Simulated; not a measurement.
# Sm4V2Ge4, PBE: a self-consistent calculation at fixed positions

Program: an electronic-structure code (development build), plane waves with its own PAW datasets. The cell is a known structure type with other elements put in, then strained and with its atoms displaced. It was generated, and needn't be a real material.

## Input

Lengths are in Å, energies in eV and positions fractional. Keys for the starting density, mixing and convergence are left out.

```yaml
crystal:
  lattice:
    - [7.009894, 0.007764, 0.001381]
    - [0.007764, 7.011949, -0.033617]
    - [0.000798, -0.019419, 4.031779]
  atoms:
    - { symbol: Sm, position: [0.227314, 0.663226, 0.485924], spin: 5.0 }
    - { symbol: Sm, position: [0.314385, 0.207568, 0.51956], spin: 5.0 }
    - { symbol: Sm, position: [0.827876, 0.327788, 0.597579], spin: 5.0 }
    - { symbol: Sm, position: [0.683839, 0.827758, 0.52238], spin: 5.0 }
    - { symbol: V, position: [0.040819, 0.977167, 0.980406], spin: 2.0 }
    - { symbol: V, position: [0.533773, 0.468465, 0.048801], spin: 2.0 }
    - { symbol: Ge, position: [0.378363, 0.859481, 0.989425], spin: 0.0 }
    - { symbol: Ge, position: [0.092408, 0.36902, 0.007136], spin: 0.0 }
    - { symbol: Ge, position: [0.619119, 0.085637, 0.021335], spin: 0.0 }
    - { symbol: Ge, position: [0.886852, 0.624378, 0.003367], spin: 0.0 }
kpoints:
  mp_grid: { grid: [3, 3, 5], shift: [0.0, 0.0, 0.5] }
magnetization:
  spin_polarized: true
scf:
  occupations: { method: fermi_dirac }
hamiltonian:
  pseudopotentials: { kind: paw }
  xc: pbe
basis:
  ecutwfc: 420
```

## Result

- Free energy: -55983.0839 eV per cell, -5598.3084 eV per atom (its zero depends on the PAW datasets)
- Energy extrapolated to zero smearing: -55982.6041 eV per cell
- Valence electrons: 146
- k-points at the start of the run: 23
- Spin: collinear
- Total spin moment of the cell: about 17.6 μB

Electrons near each atom are the smooth valence density's integral over a sphere (radii in Å: Sm 1.40, V 1.40, Ge 1.40). The spheres may overlap, only waves up to 11 Å⁻¹ are summed, and the values aren't ionic charges. The spin moments are the program's own, from other spheres that don't overlap.

| Atom | Electrons | Spin moment, μB |
|---|---|---|
| Sm 1 | 14.00 | 5.33 |
| Sm 2 | 13.95 | 5.34 |
| Sm 3 | 14.06 | 5.23 |
| Sm 4 | 13.95 | 5.36 |
| V 5 | 11.98 | -1.91 |
| V 6 | 11.96 | -2.10 |
| Ge 7 | 13.43 | 0.01 |
| Ge 8 | 13.48 | -0.01 |
| Ge 9 | 13.33 | 0.00 |
| Ge 10 | 13.38 | 0.02 |

Long-wave Fourier components of the smooth valence density, as its integral over the cell times exp(-iG·r), in electrons:

| h k l | d, Å | Re | Im |
|---|---|---|---|
| 0 1 0 | 7.012 | -2.13 | 0.81 |
| 1 0 0 | 7.010 | -0.91 | -0.88 |
| 1 1 0 | 4.963 | -12.7 | -3.69 |
| 1 -1 0 | 4.952 | -13.2 | 2.16 |
| 0 0 1 | 4.032 | 22.0 | 5.10 |
| 0 1 -1 | 3.510 | -0.47 | -0.70 |
| 0 2 0 | 3.506 | -4.82 | 9.95 |
| 2 0 0 | 3.505 | -5.41 | -2.33 |
| 1 0 1 | 3.495 | 0.49 | 8.49 |
| 1 0 -1 | 3.494 | 8.37 | -2.17 |
| 0 1 1 | 3.481 | 6.79 | 3.86 |
| 1 1 -1 | 3.139 | -4.73 | -4.10 |
| 1 2 0 | 3.138 | -1.40 | 7.33 |
| 2 1 0 | 3.138 | -6.26 | -12.1 |

A later search on this cell and these settings reached a state 2.5 meV per atom lower, so the state above isn't the ground state. An open f shell has many self-consistent states, and a run often ends in a higher one.
